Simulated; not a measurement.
# Si4Sr2Pd4, PBE: a self-consistent calculation at fixed positions

Program: an electronic-structure code (development build), plane waves with its own PAW datasets. The cell is strained, with displaced atoms. It was generated, and needn't be a real material.

## Input

Lengths are in Å, energies in eV and positions fractional. Keys for the starting density, mixing and convergence are left out.

```yaml
crystal:
  lattice:
    - [-2.287512, 2.275191, 5.184546]
    - [4.447272, -0.071557, -0.024524]
    - [2.144397, 6.487468, -5.099451]
  atoms:
    - { symbol: Si, position: [0.115426, 0.379675, 0.340456] }
    - { symbol: Si, position: [0.578739, 0.403267, 0.813435] }
    - { symbol: Si, position: [0.470537, 0.630334, 0.20307] }
    - { symbol: Si, position: [0.854694, 0.634013, 0.64667] }
    - { symbol: Sr, position: [0.987984, 0.936144, 0.028305] }
    - { symbol: Sr, position: [0.472409, 0.935004, 0.472945] }
    - { symbol: Pd, position: [0.132451, 0.266365, 0.610023] }
    - { symbol: Pd, position: [0.585085, 0.229871, 0.143153] }
    - { symbol: Pd, position: [0.392063, 0.742797, 0.868122] }
    - { symbol: Pd, position: [0.850634, 0.781713, 0.363955] }
kpoints:
  mp_grid: { grid: [4, 5, 3], shift: [0.5, 0.5, 0.5] }
magnetization:
  spin_polarized: false
scf:
  occupations: { method: fermi_dirac }
  lower_state_search: "off"
hamiltonian:
  pseudopotentials: { kind: paw }
  xc: pbe
basis:
  ecutwfc: 420
```

## Result

- Free energy: -37527.7646 eV per cell, -3752.7765 eV per atom (its zero depends on the PAW datasets)
- Energy extrapolated to zero smearing: -37527.6718 eV per cell
- Valence electrons: 108
- k-points at the start of the run: 30
- Spin: not polarised

Electrons near each atom are the smooth valence density's integral over a sphere (radii in Å: Si 1.40, Sr 1.40, Pd 1.40). The spheres may overlap, only waves up to 11 Å⁻¹ are summed, and the values aren't ionic charges.

| Atom | Electrons |
|---|---|
| Si 1 | 3.55 |
| Si 2 | 3.37 |
| Si 3 | 3.75 |
| Si 4 | 3.35 |
| Sr 5 | 8.04 |
| Sr 6 | 8.21 |
| Pd 7 | 17.36 |
| Pd 8 | 17.38 |
| Pd 9 | 17.21 |
| Pd 10 | 17.56 |

Long-wave Fourier components of the smooth valence density, as its integral over the cell times exp(-iG·r), in electrons:

| h k l | d, Å | Re | Im |
|---|---|---|---|
| 0 0 1 | 8.006 | -3.80 | -6.03 |
| 1 0 0 | 5.454 | -7.28 | -0.40 |
| 1 0 -1 | 5.150 | -44.7 | -0.37 |
| 1 -1 -1 | 4.097 | 7.58 | -4.22 |
| 0 1 0 | 4.066 | 8.14 | 5.28 |
| 1 0 1 | 4.058 | 5.25 | 1.73 |
| 0 0 2 | 4.003 | 3.53 | 0.56 |
| 1 -1 0 | 3.956 | 7.01 | 4.22 |
| 0 1 1 | 3.844 | -0.55 | -4.42 |
| 1 0 -2 | 3.701 | 9.11 | -0.86 |
| 0 1 -1 | 3.440 | 1.41 | 8.38 |
| 1 -1 -2 | 3.401 | 8.74 | 3.81 |
| 1 -1 1 | 3.171 | -33.8 | -8.23 |
| 0 1 2 | 3.071 | -34.8 | 2.31 |

This state isn't known to be the ground state.
